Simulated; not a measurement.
# Yb4Sn2, PBE: a self-consistent calculation at fixed positions

Program: an electronic-structure code (development build), plane waves with its own PAW datasets. The cell is strained, with displaced atoms. It was generated, and needn't be a real material.

## Input

Lengths are in Å, energies in eV and positions fractional. Keys for the starting density, mixing and convergence are left out.

```yaml
crystal:
  lattice:
    - [2.817829, 4.693822, -0.001705]
    - [-2.875132, 4.726905, -0.049209]
    - [0.06247, -0.038656, 7.247776]
  atoms:
    - { symbol: Yb, position: [0.012537, 0.959229, 0.003517] }
    - { symbol: Yb, position: [0.020332, 0.988689, 0.53608] }
    - { symbol: Yb, position: [0.375957, 0.270757, 0.758406] }
    - { symbol: Yb, position: [0.627945, 0.630961, 0.255663] }
    - { symbol: Sn, position: [0.285855, 0.376177, 0.196317] }
    - { symbol: Sn, position: [0.629502, 0.724926, 0.727975] }
kpoints:
  mp_grid: { grid: [4, 4, 3], shift: [0.5, 0.5, 0.0] }
magnetization:
  spin_polarized: false
scf:
  occupations: { method: fermi_dirac }
  lower_state_search: "off"
hamiltonian:
  pseudopotentials: { kind: paw }
  xc: pbe
basis:
  ecutwfc: 420
```

## Result

- Free energy: -67230.6193 eV per cell, -11205.1032 eV per atom (its zero depends on the PAW datasets)
- Energy extrapolated to zero smearing: -67230.4641 eV per cell
- Valence electrons: 124
- k-points at the start of the run: 24
- Spin: not polarised

Electrons near each atom are the smooth valence density's integral over a sphere (radii in Å: Yb 1.40, Sn 1.40). The spheres may overlap, only waves up to 11 Å⁻¹ are summed, and the values aren't ionic charges.

| Atom | Electrons |
|---|---|
| Yb 1 | 21.98 |
| Yb 2 | 21.98 |
| Yb 3 | 22.10 |
| Yb 4 | 22.01 |
| Sn 5 | 12.31 |
| Sn 6 | 12.33 |

Long-wave Fourier components of the smooth valence density, as its integral over the cell times exp(-iG·r), in electrons:

| h k l | d, Å | Re | Im |
|---|---|---|---|
| 0 0 1 | 7.247 | 3.39 | 5.06 |
| 0 1 0 | 4.897 | 13.7 | 4.52 |
| 1 0 0 | 4.846 | 1.55 | -6.62 |
| 1 1 0 | 4.710 | 13.9 | -0.98 |
| 0 1 -1 | 4.096 | -17.8 | -21.5 |
| 1 0 1 | 4.045 | 11.3 | -5.95 |
| 0 1 1 | 4.020 | 13.8 | 17.9 |
| 1 0 -1 | 4.012 | -10.1 | -3.33 |
| 1 1 -1 | 3.968 | 16.2 | 17.4 |
| 1 1 1 | 3.930 | -18.6 | 2.12 |
| 0 0 2 | 3.623 | -18.3 | -14.0 |
| 0 1 -2 | 2.941 | 48.8 | 11.0 |
| 1 0 2 | 2.914 | 55.9 | -10.1 |
| 1 0 -2 | 2.890 | 63.2 | 4.17 |

This state isn't known to be the ground state.
